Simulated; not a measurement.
# Cu2O6SiF2, r2SCAN: a self-consistent calculation at fixed positions

Program: an electronic-structure code (development build), plane waves with its own PAW datasets. The cell is a crystal's, with a point defect. It was generated, and needn't be a real material.

## Input

Lengths are in Å, energies in eV and positions fractional. Keys for the starting density, mixing and convergence are left out.

```yaml
crystal:
  lattice:
    - [3.537037, 5.408697, 0.01237]
    - [-3.585606, 5.419404, -0.043]
    - [0.335573, 0.402152, 3.558682]
  atoms:
    - { symbol: Cu, position: [0.642421, 0.806954, 0.283711] }
    - { symbol: Cu, position: [0.354534, 0.196399, 0.715163] }
    - { symbol: O, position: [0.300283, 0.504424, 0.716815] }
    - { symbol: O, position: [0.69392, 0.50129, 0.281789] }
    - { symbol: O, position: [0.398338, 0.887588, 0.687834] }
    - { symbol: O, position: [0.603315, 0.112984, 0.315895] }
    - { symbol: Si, position: [0.836681, 0.220434, 0.262495] }
    - { symbol: O, position: [0.078179, 0.855814, 0.248973] }
    - { symbol: O, position: [0.921045, 0.142199, 0.750665] }
    - { symbol: F, position: [0.854323, 0.757551, 0.816217] }
    - { symbol: F, position: [0.154404, 0.241944, 0.166763] }
kpoints:
  mp_grid: { grid: [3, 3, 5], shift: [0.5, 0.5, 0.0] }
magnetization:
  spin_polarized: false
scf:
  occupations: { method: fermi_dirac }
  lower_state_search: "off"
hamiltonian:
  pseudopotentials: { kind: paw }
  xc: r2scan
total_charge: 2
basis:
  ecutwfc: 500
```

## Result

- Free energy: -18920.2622 eV per cell, -1720.0238 eV per atom (its zero depends on the PAW datasets)
- Energy extrapolated to zero smearing: -18920.0102 eV per cell
- Valence electrons: 90
- k-points at the start of the run: 23
- Spin: not polarised

Electrons near each atom are the smooth valence density's integral over a sphere (radii in Å: Cu 1.40, O 0.95, Si 1.40, F 0.96). The spheres may overlap, only waves up to 11 Å⁻¹ are summed, and the values aren't ionic charges.

| Atom | Electrons |
|---|---|
| Cu 1 | 18.78 |
| Cu 2 | 18.93 |
| O 3 | 5.07 |
| O 4 | 5.54 |
| O 5 | 5.29 |
| O 6 | 5.57 |
| Si 7 | 4.40 |
| O 8 | 5.00 |
| O 9 | 5.48 |
| F 10 | 6.48 |
| F 11 | 6.64 |

Long-wave Fourier components of the smooth valence density, as its integral over the cell times exp(-iG·r), in electrons:

| h k l | d, Å | Re | Im |
|---|---|---|---|
| 0 1 0 | 5.965 | 17.0 | -2.44 |
| 1 0 0 | 5.872 | -15.1 | 1.83 |
| 1 1 0 | 5.381 | -28.9 | -0.48 |
| 0 0 1 | 3.557 | -6.93 | -0.98 |
| 1 -1 0 | 3.543 | 20.0 | 1.00 |
| 1 0 1 | 3.258 | 34.7 | -0.09 |
| 1 2 0 | 3.223 | -4.95 | -0.54 |
| 2 1 0 | 3.179 | 26.3 | 1.68 |
| 1 1 1 | 3.130 | -9.80 | -1.16 |
| 0 1 -1 | 3.090 | -20.1 | -0.21 |
| 0 1 1 | 3.022 | 14.6 | -0.37 |
| 0 2 0 | 2.983 | -25.2 | -0.54 |
| 2 0 0 | 2.936 | -9.95 | 0.42 |
| 1 0 -1 | 2.865 | -13.1 | -1.09 |

This state isn't known to be the ground state.
